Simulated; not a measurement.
# Ge, a composed functional: a self-consistent calculation at fixed positions

Program: an electronic-structure code (development build), plane waves with its own PAW datasets. The system is an isolated atom, molecule or cluster in a periodic box.

## Input

Lengths are in Å, energies in eV and positions fractional. Keys for the starting density, mixing and convergence are left out.

```yaml
crystal:
  lattice:
    - [10.5502, 0.0, 0.0]
    - [0.0, 10.087476, 0.0]
    - [0.0, 0.0, 9.55712]
  atoms:
    - { symbol: Ge, position: [0.775099, 0.638035, 0.061763] }
kpoints:
  mp_grid: { grid: [1, 1, 1], shift: [0.0, 0.0, 0.0] }
magnetization:
  spin_polarized: false
scf:
  occupations: { method: methfessel_paxton, width: 0.1467 }
  lower_state_search: "off"
hamiltonian:
  pseudopotentials: { kind: paw }
  xc: { exchange: r2scan, correlation: pbesol }
basis:
  ecutwfc: 500
```

## Result

- Free energy: -4303.0106 eV per cell, -4303.0106 eV per atom (its zero depends on the PAW datasets)
- Energy extrapolated to zero smearing: -4302.9832 eV per cell
- Valence electrons: 14
- k-points at the start of the run: 1
- Spin: not polarised

Electrons near each atom are the smooth valence density's integral over a sphere (radii in Å: Ge 1.40). The spheres may overlap, only waves up to 11 Å⁻¹ are summed, and the values aren't ionic charges.

| Atom | Electrons |
|---|---|
| Ge 1 | 12.32 |

Long-wave Fourier components of the smooth valence density, as its integral over the cell times exp(-iG·r), in electrons:

| h k l | d, Å | Re | Im |
|---|---|---|---|
| 1 0 0 | 10.550 | 2.11 | 13.3 |
| 0 1 0 | 10.088 | -8.65 | 10.2 |
| 0 0 1 | 9.557 | 12.3 | -5.03 |
| 1 1 0 | 7.291 | -11.0 | -6.68 |
| 1 -1 0 | 7.291 | 8.38 | -9.76 |
| 1 0 1 | 7.083 | 6.65 | 10.9 |
| 1 0 -1 | 7.083 | -2.92 | 12.5 |
| 0 1 1 | 6.938 | -3.96 | 12.1 |
| 0 1 -1 | 6.938 | -11.3 | 5.88 |
| 1 1 1 | 5.797 | -12.2 | -1.93 |
| 1 1 -1 | 5.797 | -7.32 | -9.89 |
| 1 -1 1 | 5.797 | 3.89 | -11.7 |
| 1 -1 -1 | 5.797 | 11.0 | -5.61 |
| 2 0 0 | 5.275 | -11.4 | 3.73 |

This state isn't known to be the ground state.
